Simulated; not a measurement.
# Cr4S4, r2SCAN: a self-consistent calculation at fixed positions

Program: an electronic-structure code (development build), plane waves with its own PAW datasets. The cell matches entry 9008888 of the Crystallography Open Database, at 1.017 times its volume per atom.

## Input

Lengths are in Å, energies in eV and positions fractional. Keys for the starting density, mixing and convergence are left out.

```yaml
crystal:
  lattice:
    - [1.73370045, 3.0028617, 0.0]
    - [5.20110135, -3.0028617, 0.0]
    - [0.0, 0.0, 5.7863761]
  atoms:
    - { symbol: Cr, position: [0.0, 0.0, 0.0] }
    - { symbol: Cr, position: [0.5, 0.5, 0.0] }
    - { symbol: Cr, position: [0.0, 0.0, 0.5] }
    - { symbol: Cr, position: [0.5, 0.5, 0.5] }
    - { symbol: S, position: [0.0, 0.33333, 0.25] }
    - { symbol: S, position: [0.5, 0.83333, 0.25] }
    - { symbol: S, position: [0.499995, 0.166665, 0.75] }
    - { symbol: S, position: [0.999995, 0.666665, 0.75] }
kpoints:
  mp_grid: { grid: [5, 3, 3], shift: [0.0, 0.0, 0.0] }
magnetization:
  spin_polarized: true
scf:
  occupations: { method: fermi_dirac }
hamiltonian:
  pseudopotentials: { kind: paw }
  xc: r2scan
basis:
  ecutwfc: 500
```

## Result

- Free energy: -17160.9264 eV per cell, -2145.1158 eV per atom (its zero depends on the PAW datasets)
- Energy extrapolated to zero smearing: -17160.8476 eV per cell
- Valence electrons: 80
- k-points at the start of the run: 23 (the crystal's symmetry wasn't imposed)
- Spin: collinear
- Total spin moment of the cell: about 0.0 μB

Electrons near each atom are the smooth valence density's integral over a sphere (radii in Å: Cr 1.40, S 1.32). The spheres may overlap, only waves up to 11 Å⁻¹ are summed, and the values aren't ionic charges. The spin moments are the program's own, from other spheres that don't overlap.

| Atom | Electrons | Spin moment, μB |
|---|---|---|
| Cr 1 | 13.35 | 3.23 |
| Cr 2 | 13.35 | -3.23 |
| Cr 3 | 13.35 | -3.23 |
| Cr 4 | 13.35 | 3.23 |
| S 5 | 5.62 | 0.00 |
| S 6 | 5.62 | 0.00 |
| S 7 | 5.62 | 0.00 |
| S 8 | 5.62 | 0.00 |

Long-wave Fourier components of the smooth valence density, as its integral over the cell times exp(-iG·r), in electrons:

| h k l | d, Å | Re | Im |
|---|---|---|---|
| 1 -1 0 | 3.003 | 32.4 | 0.00 |
| 0 2 0 | 3.003 | 32.3 | 0.00 |
| 1 1 0 | 3.003 | 32.4 | 0.00 |
| 0 0 2 | 2.893 | 26.7 | 0.00 |
| 1 -1 1 | 2.665 | 7.31 | 0.00 |
| 1 -1 -1 | 2.665 | -7.31 | 0.00 |
| 0 2 1 | 2.665 | 7.28 | 0.00 |
| 0 2 -1 | 2.665 | -7.28 | 0.00 |
| 1 1 1 | 2.665 | -7.31 | 0.00 |
| 1 1 -1 | 2.665 | 7.31 | 0.00 |
| 1 -1 2 | 2.083 | 29.8 | 0.00 |
| 1 -1 -2 | 2.083 | 29.8 | 0.00 |
| 1 1 2 | 2.083 | 29.8 | 0.00 |
| 1 1 -2 | 2.083 | 29.8 | 0.00 |

This state isn't known to be the ground state.
